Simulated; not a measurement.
# RhCe2In8, r2SCAN: a self-consistent calculation at fixed positions

Program: an electronic-structure code (development build), plane waves with its own PAW datasets. The cell is disordered. It was generated, and needn't be a real material.

## Input

Lengths are in Å, energies in eV and positions fractional. Keys for the starting density, mixing and convergence are left out.

```yaml
crystal:
  lattice:
    - [6.65969, -0.825813, 0.038323]
    - [-1.02774, 6.211248, 1.162736]
    - [0.423497, -0.57259, 6.606792]
  atoms:
    - { symbol: Rh, position: [0.595564, 0.378887, 0.994365] }
    - { symbol: Ce, position: [0.186575, 0.117187, 0.271691] }
    - { symbol: Ce, position: [0.360775, 0.658454, 0.390999] }
    - { symbol: In, position: [0.812622, 0.736722, 0.173428] }
    - { symbol: In, position: [0.81252, 0.319324, 0.318044] }
    - { symbol: In, position: [0.827471, 0.022564, 0.634855] }
    - { symbol: In, position: [0.122924, 0.918842, 0.856081] }
    - { symbol: In, position: [0.209089, 0.525346, 0.955251] }
    - { symbol: In, position: [0.518181, 0.929274, 0.957318] }
    - { symbol: In, position: [0.811819, 0.586655, 0.625097] }
    - { symbol: In, position: [0.441463, 0.252634, 0.638643] }
kpoints:
  mp_grid: { grid: [3, 3, 3], shift: [0.0, 0.5, 0.0] }
magnetization:
  spin_polarized: false
scf:
  occupations: { method: gaussian, width: 0.1006 }
  lower_state_search: standard
hamiltonian:
  pseudopotentials: { kind: paw }
  xc: r2scan
basis:
  ecutwfc: 500
```

## Result

- Free energy: -64488.7822 eV per cell, -5862.6166 eV per atom (its zero depends on the PAW datasets)
- Energy extrapolated to zero smearing: -64488.7433 eV per cell
- Valence electrons: 145
- k-points at the start of the run: 14
- Spin: not polarised

Electrons near each atom are the smooth valence density's integral over a sphere (radii in Å: Rh 1.40, Ce 1.40, In 1.40). The spheres may overlap, only waves up to 11 Å⁻¹ are summed, and the values aren't ionic charges.

| Atom | Electrons |
|---|---|
| Rh 1 | 16.21 |
| Ce 2 | 9.40 |
| Ce 3 | 9.32 |
| In 4 | 11.64 |
| In 5 | 11.62 |
| In 6 | 11.63 |
| In 7 | 11.70 |
| In 8 | 11.51 |
| In 9 | 11.64 |
| In 10 | 11.58 |
| In 11 | 11.66 |

Long-wave Fourier components of the smooth valence density, as its integral over the cell times exp(-iG·r), in electrons:

| h k l | d, Å | Re | Im |
|---|---|---|---|
| 0 0 1 | 6.581 | 13.4 | 4.94 |
| 1 0 0 | 6.409 | -7.60 | 12.5 |
| 0 1 0 | 6.111 | -4.67 | -2.94 |
| 1 -1 0 | 5.235 | 6.05 | -20.2 |
| 1 0 1 | 4.862 | -7.56 | -13.5 |
| 0 1 1 | 4.755 | -2.50 | 16.3 |
| 1 0 -1 | 4.362 | -13.6 | -4.44 |
| 0 1 -1 | 4.244 | -1.65 | -1.89 |
| 1 -1 -1 | 4.115 | -11.6 | -6.93 |
| 1 -1 1 | 4.079 | 3.57 | -4.05 |
| 1 1 0 | 3.900 | 8.56 | 5.60 |
| 1 1 1 | 3.579 | -15.6 | 6.46 |
| 0 0 2 | 3.291 | 7.07 | -1.16 |
| 2 -1 0 | 3.246 | 18.0 | 3.98 |

This state isn't known to be the ground state.
